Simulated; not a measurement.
# Sn4Zr2, r2SCAN: a self-consistent calculation at fixed positions

Program: an electronic-structure code (development build), plane waves with its own PAW datasets. The cell is a known structure type with other elements put in, at an estimated volume, with no exact symmetry. It was generated, and needn't be a real material.

## Input

Lengths are in Å, energies in eV and positions fractional. Keys for the starting density, mixing and convergence are left out.

```yaml
crystal:
  lattice:
    - [4.16592829, 0.07341958, -0.10853631]
    - [1.93788949, -8.02799951, -0.10889803]
    - [0.10771476, -0.02743733, -4.01959455]
  atoms:
    - { symbol: Sn, position: [0.756235, 0.503537, 0.805554] }
    - { symbol: Sn, position: [0.264756, 0.490606, 0.309073] }
    - { symbol: Zr, position: [0.08512, 0.806848, 0.708869] }
    - { symbol: Zr, position: [0.905889, 0.241962, 0.271232] }
    - { symbol: Sn, position: [0.461873, 0.140388, 0.732165] }
    - { symbol: Sn, position: [0.590366, 0.89925, 0.290252] }
kpoints:
  mp_grid: { grid: [5, 3, 5], shift: [0.5, 0.5, 0.5] }
magnetization:
  spin_polarized: false
scf:
  occupations: { method: fermi_dirac }
  lower_state_search: "off"
hamiltonian:
  pseudopotentials: { kind: paw }
  xc: r2scan
basis:
  ecutwfc: 500
```

## Result

- Free energy: -32545.6584 eV per cell, -5424.2764 eV per atom (its zero depends on the PAW datasets)
- Energy extrapolated to zero smearing: -32545.6293 eV per cell
- Valence electrons: 80
- k-points at the start of the run: 38
- Spin: not polarised

Electrons near each atom are the smooth valence density's integral over a sphere (radii in Å: Sn 1.40, Zr 1.40). The spheres may overlap, only waves up to 11 Å⁻¹ are summed, and the values aren't ionic charges.

| Atom | Electrons |
|---|---|
| Sn 1 | 12.47 |
| Sn 2 | 12.49 |
| Zr 3 | 9.99 |
| Zr 4 | 10.14 |
| Sn 5 | 12.50 |
| Sn 6 | 12.53 |

Long-wave Fourier components of the smooth valence density, as its integral over the cell times exp(-iG·r), in electrons:

| h k l | d, Å | Re | Im |
|---|---|---|---|
| 0 1 0 | 8.060 | -2.86 | -3.44 |
| 1 0 0 | 4.063 | -5.56 | 3.53 |
| 0 2 0 | 4.030 | 7.37 | 4.83 |
| 0 0 1 | 4.015 | -6.96 | 0.07 |
| 1 1 0 | 3.993 | -7.65 | 3.98 |
| 0 1 1 | 3.616 | -4.66 | -0.51 |
| 0 1 -1 | 3.573 | -1.55 | -1.66 |
| 1 -1 0 | 3.348 | -10.5 | -0.63 |
| 1 2 0 | 3.233 | -13.1 | 5.07 |
| 1 0 1 | 2.927 | -1.94 | 4.89 |
| 1 1 1 | 2.912 | 2.49 | -4.85 |
| 0 2 1 | 2.866 | 13.4 | -4.57 |
| 0 2 -1 | 2.823 | -10.8 | -0.03 |
| 1 0 -1 | 2.790 | 3.99 | 5.05 |

This state isn't known to be the ground state.
